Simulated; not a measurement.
# Cu4Pr3Ge4, r2SCAN: a self-consistent calculation at fixed positions

Program: an electronic-structure code (development build), plane waves with its own PAW datasets. The cell is a known structure type with other elements put in, at an estimated volume. It was generated, and needn't be a real material.

## Input

Lengths are in Å, energies in eV and positions fractional. Keys for the starting density, mixing and convergence are left out.

```yaml
crystal:
  lattice:
    - [0.0, 0.0, 4.22082]
    - [0.0, -6.733538, 0.0]
    - [7.009889, 3.366769, -2.11041]
  atoms:
    - { symbol: Cu, position: [0.33, 0.1389, 0.66] }
    - { symbol: Cu, position: [0.67, 0.8611, 0.34] }
    - { symbol: Cu, position: [0.33, 0.5211, 0.66] }
    - { symbol: Cu, position: [0.67, 0.4789, 0.34] }
    - { symbol: Pr, position: [0.1294, 0.1294, 0.2588] }
    - { symbol: Pr, position: [0.8706, 0.8706, 0.7412] }
    - { symbol: Ge, position: [0.5, 0.8088, 0.0] }
    - { symbol: Ge, position: [0.5, 0.1912, 0.0] }
    - { symbol: Ge, position: [0.2156, 0.7156, 0.4312] }
    - { symbol: Ge, position: [0.7844, 0.2844, 0.5688] }
    - { symbol: Pr, position: [0.0, 0.5, 0.0] }
kpoints:
  mp_grid: { grid: [5, 3, 3], shift: [0.5, 0.0, 0.0] }
magnetization:
  spin_polarized: false
scf:
  occupations: { method: fermi_dirac }
hamiltonian:
  pseudopotentials: { kind: paw }
  xc: r2scan
basis:
  ecutwfc: 500
```

## Result

- Free energy: -64585.5557 eV per cell, -5871.4142 eV per atom (its zero depends on the PAW datasets)
- Energy extrapolated to zero smearing: -64585.0815 eV per cell
- Valence electrons: 171
- k-points at the start of the run: 23 (the crystal's symmetry wasn't imposed)
- Spin: not polarised

Electrons near each atom are the smooth valence density's integral over a sphere (radii in Å: Cu 1.40, Pr 1.40, Ge 1.40). The spheres may overlap, only waves up to 11 Å⁻¹ are summed, and the values aren't ionic charges.

| Atom | Electrons |
|---|---|
| Cu 1 | 18.74 |
| Cu 2 | 18.74 |
| Cu 3 | 18.74 |
| Cu 4 | 18.74 |
| Pr 5 | 10.46 |
| Pr 6 | 10.46 |
| Ge 7 | 13.30 |
| Ge 8 | 13.30 |
| Ge 9 | 13.23 |
| Ge 10 | 13.23 |
| Pr 11 | 10.34 |

Long-wave Fourier components of the smooth valence density, as its integral over the cell times exp(-iG·r), in electrons:

| h k l | d, Å | Re | Im |
|---|---|---|---|
| 0 0 1 | 7.010 | -26.5 | 0.00 |
| 0 1 0 | 6.070 | -4.75 | 0.00 |
| 0 1 -1 | 6.070 | -4.75 | 0.00 |
| 1 0 0 | 4.042 | -30.4 | 0.00 |
| 1 0 -1 | 4.042 | -30.4 | 0.00 |
| 0 1 1 | 3.839 | 25.5 | 0.00 |
| 0 1 -2 | 3.839 | 25.5 | 0.00 |
| 1 1 -1 | 3.576 | 0.56 | 0.00 |
| 1 -1 0 | 3.576 | 0.56 | 0.00 |
| 0 0 2 | 3.505 | 1.65 | 0.00 |
| 0 2 -1 | 3.367 | -20.4 | 0.00 |
| 1 1 0 | 3.186 | -7.25 | 0.00 |
| 1 1 -2 | 3.186 | -7.25 | 0.00 |
| 1 -1 1 | 3.186 | -7.25 | 0.00 |

This state isn't known to be the ground state.
